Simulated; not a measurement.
# Li2CuB2, r2SCAN: a self-consistent calculation at fixed positions

Program: an electronic-structure code (development build), plane waves with its own PAW datasets. The cell is a known structure type with other elements put in, at an estimated volume. It was generated, and needn't be a real material.

## Input

Lengths are in Å, energies in eV and positions fractional. Keys for the starting density, mixing and convergence are left out.

```yaml
crystal:
  lattice:
    - [0.0, 2.821703, 0.0]
    - [3.605267, 0.0, 0.0]
    - [1.802633, 1.410851, -4.625559]
  atoms:
    - { symbol: Li, position: [0.2869, 0.7869, 0.4262] }
    - { symbol: Li, position: [0.7131, 0.2131, 0.5738] }
    - { symbol: Cu, position: [0.0, 0.5, 0.0] }
    - { symbol: B, position: [0.3577, 0.3577, 0.2846] }
    - { symbol: B, position: [0.6423, 0.6423, 0.7154] }
kpoints:
  mp_grid: { grid: [7, 5, 4], shift: [0.5, 0.0, 0.5] }
magnetization:
  spin_polarized: false
scf:
  occupations: { method: fermi_dirac }
  lower_state_search: "off"
hamiltonian:
  pseudopotentials: { kind: paw }
  xc: r2scan
basis:
  ecutwfc: 500
```

## Result

- Free energy: -7348.6693 eV per cell, -1469.7339 eV per atom (its zero depends on the PAW datasets)
- Energy extrapolated to zero smearing: -7348.6463 eV per cell
- Valence electrons: 31
- k-points at the start of the run: 70
- Spin: not polarised

Electrons near each atom are the smooth valence density's integral over a sphere (radii in Å: Li 1.40, Cu 1.40, B 1.15). The spheres may overlap, only waves up to 11 Å⁻¹ are summed, and the values aren't ionic charges.

| Atom | Electrons |
|---|---|
| Li 1 | 4.12 |
| Li 2 | 4.12 |
| Cu 3 | 19.42 |
| B 4 | 2.92 |
| B 5 | 2.92 |

Long-wave Fourier components of the smooth valence density, as its integral over the cell times exp(-iG·r), in electrons:

| h k l | d, Å | Re | Im |
|---|---|---|---|
| 0 0 1 | 4.626 | 11.5 | 0.00 |
| 0 1 0 | 3.359 | -16.3 | 0.00 |
| 0 1 1 | 3.359 | -16.3 | 0.00 |
| 1 0 0 | 2.699 | 11.6 | 0.00 |
| 1 0 1 | 2.699 | 11.6 | 0.00 |
| 0 1 2 | 2.343 | -13.2 | 0.00 |
| 0 1 -1 | 2.343 | -13.2 | 0.00 |
| 0 0 2 | 2.313 | 13.4 | 0.00 |
| 1 1 1 | 2.222 | -14.0 | 0.00 |
| 1 -1 0 | 2.222 | -14.0 | 0.00 |
| 1 0 2 | 2.082 | 14.4 | 0.00 |
| 1 0 -1 | 2.082 | 14.4 | 0.00 |
| 1 1 2 | 2.003 | -8.90 | 0.00 |
| 1 -1 1 | 2.003 | -8.90 | 0.00 |

This state isn't known to be the ground state.
